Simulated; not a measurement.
# Ga16N15C, r2SCAN: a self-consistent calculation at fixed positions

Program: an electronic-structure code (development build), plane waves with its own PAW datasets. The cell is a slab in vacuum. It was generated, and needn't be a real material.

## Input

Lengths are in Å, energies in eV and positions fractional. Keys for the starting density, mixing and convergence are left out.

```yaml
crystal:
  lattice:
    - [13.114209, 0.0, 0.0]
    - [-6.5571045, 11.35723815, 0.0]
    - [0.0, 0.0, 12.0]
  atoms:
    - { symbol: Ga, position: [0.0, 0.0, 0.5] }
    - { symbol: Ga, position: [0.0, 0.25, 0.5] }
    - { symbol: Ga, position: [0.0, 0.5, 0.5] }
    - { symbol: Ga, position: [0.0, 0.75, 0.5] }
    - { symbol: Ga, position: [0.25, 0.0, 0.5] }
    - { symbol: Ga, position: [0.25, 0.25, 0.5] }
    - { symbol: Ga, position: [0.25, 0.5, 0.5] }
    - { symbol: Ga, position: [0.25, 0.75, 0.5] }
    - { symbol: Ga, position: [0.5, 0.0, 0.5] }
    - { symbol: Ga, position: [0.5, 0.25, 0.5] }
    - { symbol: Ga, position: [0.5, 0.5, 0.5] }
    - { symbol: Ga, position: [0.5, 0.75, 0.5] }
    - { symbol: Ga, position: [0.75, 0.0, 0.5] }
    - { symbol: Ga, position: [0.75, 0.25, 0.5] }
    - { symbol: Ga, position: [0.75, 0.5, 0.5] }
    - { symbol: Ga, position: [0.75, 0.75, 0.5] }
    - { symbol: "N", position: [0.083333333, 0.166666667, 0.5] }
    - { symbol: "N", position: [0.083333333, 0.416666667, 0.5] }
    - { symbol: "N", position: [0.083333333, 0.666666667, 0.5] }
    - { symbol: "N", position: [0.083333333, 0.916666667, 0.5] }
    - { symbol: "N", position: [0.333333333, 0.166666667, 0.5] }
    - { symbol: "N", position: [0.333333333, 0.416666667, 0.5] }
    - { symbol: "N", position: [0.333333333, 0.666666667, 0.5] }
    - { symbol: "N", position: [0.333333333, 0.916666667, 0.5] }
    - { symbol: "N", position: [0.583333333, 0.166666667, 0.5] }
    - { symbol: "N", position: [0.583333333, 0.416666667, 0.5] }
    - { symbol: "N", position: [0.583333333, 0.666666667, 0.5] }
    - { symbol: "N", position: [0.583333333, 0.916666667, 0.5] }
    - { symbol: "N", position: [0.833333333, 0.166666667, 0.5] }
    - { symbol: "N", position: [0.833333333, 0.416666667, 0.5] }
    - { symbol: "N", position: [0.833333333, 0.666666667, 0.5] }
    - { symbol: C, position: [0.833333333, 0.916666667, 0.5], spin: 1.0 }
kpoints:
  mp_grid: { grid: [2, 2, 1], shift: [0.0, 0.0, 0.0] }
magnetization:
  spin_polarized: true
scf:
  occupations: { method: fermi_dirac, width: 0.0586 }
hamiltonian:
  pseudopotentials: { kind: paw }
  xc: r2scan
basis:
  ecutwfc: 500
```

## Result

- Free energy: -66670.0042 eV per cell, -2083.4376 eV per atom (its zero depends on the PAW datasets)
- Energy extrapolated to zero smearing: -66670.0042 eV per cell
- Valence electrons: 287
- k-points at the start of the run: 2
- Spin: collinear

Electrons near each atom are the smooth valence density's integral over a sphere (radii in Å: Ga 1.40, N 1.02, C 1.06). The spheres may overlap, only waves up to 11 Å⁻¹ are summed, and the values aren't ionic charges. The spin moments are the program's own, from other spheres that don't overlap.

| Atom | Electrons | Spin moment, μB |
|---|---|---|
| Ga 1 | 12.74 | 0.00 |
| Ga 2 | 12.68 | 0.00 |
| Ga 3 | 12.68 | 0.00 |
| Ga 4 | 12.68 | 0.00 |
| Ga 5 | 12.68 | 0.00 |
| Ga 6 | 12.68 | 0.00 |
| Ga 7 | 12.68 | 0.00 |
| Ga 8 | 12.68 | 0.00 |
| Ga 9 | 12.68 | 0.00 |
| Ga 10 | 12.68 | 0.00 |
| Ga 11 | 12.68 | 0.00 |
| Ga 12 | 12.68 | 0.00 |
| Ga 13 | 12.74 | 0.00 |
| Ga 14 | 12.68 | 0.00 |
| Ga 15 | 12.68 | 0.00 |
| Ga 16 | 12.74 | 0.00 |
| N 17 | 4.94 | 0.02 |
| N 18 | 4.94 | 0.00 |
| N 19 | 4.94 | 0.00 |
| N 20 | 4.94 | 0.02 |
| N 21 | 4.94 | 0.00 |
| N 22 | 4.94 | 0.00 |
| N 23 | 4.94 | 0.00 |
| N 24 | 4.94 | 0.00 |
| N 25 | 4.94 | 0.00 |
| N 26 | 4.94 | 0.00 |
| N 27 | 4.94 | 0.02 |
| N 28 | 4.94 | 0.02 |
| N 29 | 4.94 | 0.02 |
| N 30 | 4.94 | 0.00 |
| N 31 | 4.94 | 0.02 |
| C 32 | 3.85 | 0.41 |

Long-wave Fourier components of the smooth valence density, as its integral over the cell times exp(-iG·r), in electrons:

| h k l | d, Å | Re | Im |
|---|---|---|---|
| 0 0 1 | 12.000 | -279 | 0.00 |
| 0 1 0 | 11.357 | -0.91 | -0.53 |
| 1 0 0 | 11.357 | -0.53 | -0.91 |
| 1 -1 0 | 11.357 | -0.91 | -0.53 |
| 0 1 1 | 8.249 | 0.89 | 0.52 |
| 0 1 -1 | 8.249 | 0.89 | 0.52 |
| 1 0 1 | 8.249 | 0.52 | 0.89 |
| 1 0 -1 | 8.249 | 0.52 | 0.89 |
| 1 -1 1 | 8.249 | 0.89 | 0.52 |
| 1 -1 -1 | 8.249 | 0.89 | 0.52 |
| 1 1 0 | 6.557 | 0.00 | -1.10 |
| 1 -2 0 | 6.557 | -1.10 | 0.00 |
| 2 -1 0 | 6.557 | 0.00 | -1.10 |
| 0 0 2 | 6.000 | 258 | 0.00 |

This state isn't known to be the ground state.
